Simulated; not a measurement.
# Br2Cd4Ge6, PBE: a self-consistent calculation at fixed positions

Program: an electronic-structure code (development build), plane waves with its own PAW datasets. The cell is a known structure type with other elements put in, then strained and with its atoms displaced. It was generated, and needn't be a real material.

## Input

Lengths are in Å, energies in eV and positions fractional. Keys for the starting density, mixing and convergence are left out.

```yaml
crystal:
  lattice:
    - [4.033447, 4.438285, 0.013132]
    - [4.161537, -4.550915, 0.142595]
    - [1.283351, 0.085836, -7.34761]
  atoms:
    - { symbol: Br, position: [0.614129, 0.880253, 0.961329] }
    - { symbol: Br, position: [0.865651, 0.624443, 0.462513] }
    - { symbol: Cd, position: [0.138732, 0.861413, 0.999063] }
    - { symbol: Cd, position: [0.877802, 0.139493, 0.506886] }
    - { symbol: Cd, position: [0.629938, 0.330111, 0.91434] }
    - { symbol: Cd, position: [0.362861, 0.640509, 0.413562] }
    - { symbol: Ge, position: [0.174254, 0.080189, 0.68435] }
    - { symbol: Ge, position: [0.061428, 0.161314, 0.19041] }
    - { symbol: Ge, position: [0.024444, 0.45392, 0.952873] }
    - { symbol: Ge, position: [0.459253, 0.034547, 0.461746] }
    - { symbol: Ge, position: [0.40124, 0.319657, 0.234372] }
    - { symbol: Ge, position: [0.319789, 0.423904, 0.739311] }
kpoints:
  mp_grid: { grid: [3, 3, 3], shift: [0.5, 0.5, 0.5] }
magnetization:
  spin_polarized: false
scf:
  occupations: { method: fermi_dirac }
  lower_state_search: "off"
hamiltonian:
  pseudopotentials: { kind: paw }
  xc: pbe
basis:
  ecutwfc: 420
```

## Result

- Free energy: -64350.3087 eV per cell, -5362.5257 eV per atom (its zero depends on the PAW datasets)
- Energy extrapolated to zero smearing: -64350.2038 eV per cell
- Valence electrons: 178
- k-points at the start of the run: 14
- Spin: not polarised

Electrons near each atom are the smooth valence density's integral over a sphere (radii in Å: Br 1.40, Cd 1.40, Ge 1.40). The spheres may overlap, only waves up to 11 Å⁻¹ are summed, and the values aren't ionic charges.

| Atom | Electrons |
|---|---|
| Br 1 | 6.08 |
| Br 2 | 6.05 |
| Cd 3 | 18.89 |
| Cd 4 | 18.94 |
| Cd 5 | 18.94 |
| Cd 6 | 18.86 |
| Ge 7 | 13.30 |
| Ge 8 | 13.23 |
| Ge 9 | 13.15 |
| Ge 10 | 13.13 |
| Ge 11 | 13.18 |
| Ge 12 | 13.22 |

Long-wave Fourier components of the smooth valence density, as its integral over the cell times exp(-iG·r), in electrons:

| h k l | d, Å | Re | Im |
|---|---|---|---|
| 0 0 1 | 7.369 | -0.21 | 1.41 |
| 0 1 0 | 6.113 | 4.47 | -34.1 |
| 1 0 0 | 5.920 | 2.08 | -33.3 |
| 0 1 1 | 4.947 | -8.72 | -5.27 |
| 1 0 1 | 4.942 | 10.8 | 4.43 |
| 0 1 -1 | 4.495 | -19.9 | 3.31 |
| 1 -1 0 | 4.492 | 5.55 | 2.11 |
| 1 0 -1 | 4.346 | 18.6 | -3.76 |
| 1 1 0 | 4.048 | 30.7 | -0.57 |
| 1 -1 1 | 3.884 | 5.95 | -37.8 |
| 1 1 1 | 3.804 | -1.31 | 4.45 |
| 1 -1 -1 | 3.789 | -13.8 | -32.3 |
| 0 0 2 | 3.684 | 33.4 | 21.4 |
| 1 1 -1 | 3.338 | 2.39 | 5.29 |

This state isn't known to be the ground state.
